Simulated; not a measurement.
# Ir4Hf4, LDA with spin-orbit coupling: a self-consistent calculation at fixed positions

Program: an electronic-structure code (development build), plane waves with its own PAW datasets. The cell is a known structure type with other elements put in, at an estimated volume. It was generated, and needn't be a real material.

## Input

Lengths are in Å, energies in eV and positions fractional. Keys for the starting density, mixing and convergence are left out.

```yaml
crystal:
  lattice:
    - [6.697006, 0.0, 0.0]
    - [0.0, 3.666875, 0.0]
    - [0.0, 0.0, 5.077437]
  atoms:
    - { symbol: Ir, position: [0.04, 0.25, 0.63] }
    - { symbol: Ir, position: [0.46, 0.75, 0.13] }
    - { symbol: Ir, position: [0.54, 0.25, 0.87] }
    - { symbol: Ir, position: [0.96, 0.75, 0.37] }
    - { symbol: Hf, position: [0.178, 0.25, 0.124] }
    - { symbol: Hf, position: [0.322, 0.75, 0.624] }
    - { symbol: Hf, position: [0.678, 0.25, 0.376] }
    - { symbol: Hf, position: [0.822, 0.75, 0.876] }
kpoints:
  mp_grid: { grid: [3, 5, 4], shift: [0.5, 0.5, 0.0] }
magnetization:
  noncollinear: true
  spin_orbit: true
scf:
  occupations: { method: cold, width: 0.028 }
hamiltonian:
  pseudopotentials: { kind: paw_fr }
  xc: lda
basis:
  ecutwfc: 420
```

## Result

- Free energy: -108757.3602 eV per cell, -13594.6700 eV per atom (its zero depends on the PAW datasets)
- Energy extrapolated to zero smearing: -108757.3602 eV per cell
- Valence electrons: 172
- k-points at the start of the run: 18
- Spin: spinor wavefunctions, with every site's spin moment under 0.01 μB

Electrons near each atom are the smooth valence density's integral over a sphere (radii in Å: Ir 1.40, Hf 1.40). The spheres may overlap, only waves up to 11 Å⁻¹ are summed, and the values aren't ionic charges.

| Atom | Electrons |
|---|---|
| Ir 1 | 16.94 |
| Ir 2 | 16.94 |
| Ir 3 | 16.94 |
| Ir 4 | 16.94 |
| Hf 5 | 24.50 |
| Hf 6 | 24.50 |
| Hf 7 | 24.50 |
| Hf 8 | 24.50 |

Long-wave Fourier components of the smooth valence density, as its integral over the cell times exp(-iG·r), in electrons:

| h k l | d, Å | Re | Im |
|---|---|---|---|
| 1 0 1 | 4.046 | -7.69 | 0.00 |
| 1 0 -1 | 4.046 | -7.69 | 0.00 |
| 2 0 0 | 3.349 | -7.53 | 0.00 |
| 0 1 1 | 2.973 | -19.8 | 0.00 |
| 0 1 -1 | 2.973 | 19.8 | 0.00 |
| 2 0 1 | 2.795 | -23.6 | 0.00 |
| 2 0 -1 | 2.795 | 23.6 | 0.00 |
| 1 1 1 | 2.717 | -35.5 | 0.00 |
| 1 1 -1 | 2.717 | -35.5 | 0.00 |
| 1 -1 1 | 2.717 | 35.5 | 0.00 |
| 1 -1 -1 | 2.717 | 35.5 | 0.00 |
| 0 0 2 | 2.539 | -1.47 | 0.00 |
| 2 1 0 | 2.473 | -62.7 | 0.00 |
| 2 -1 0 | 2.473 | 62.7 | 0.00 |

This state isn't known to be the ground state.
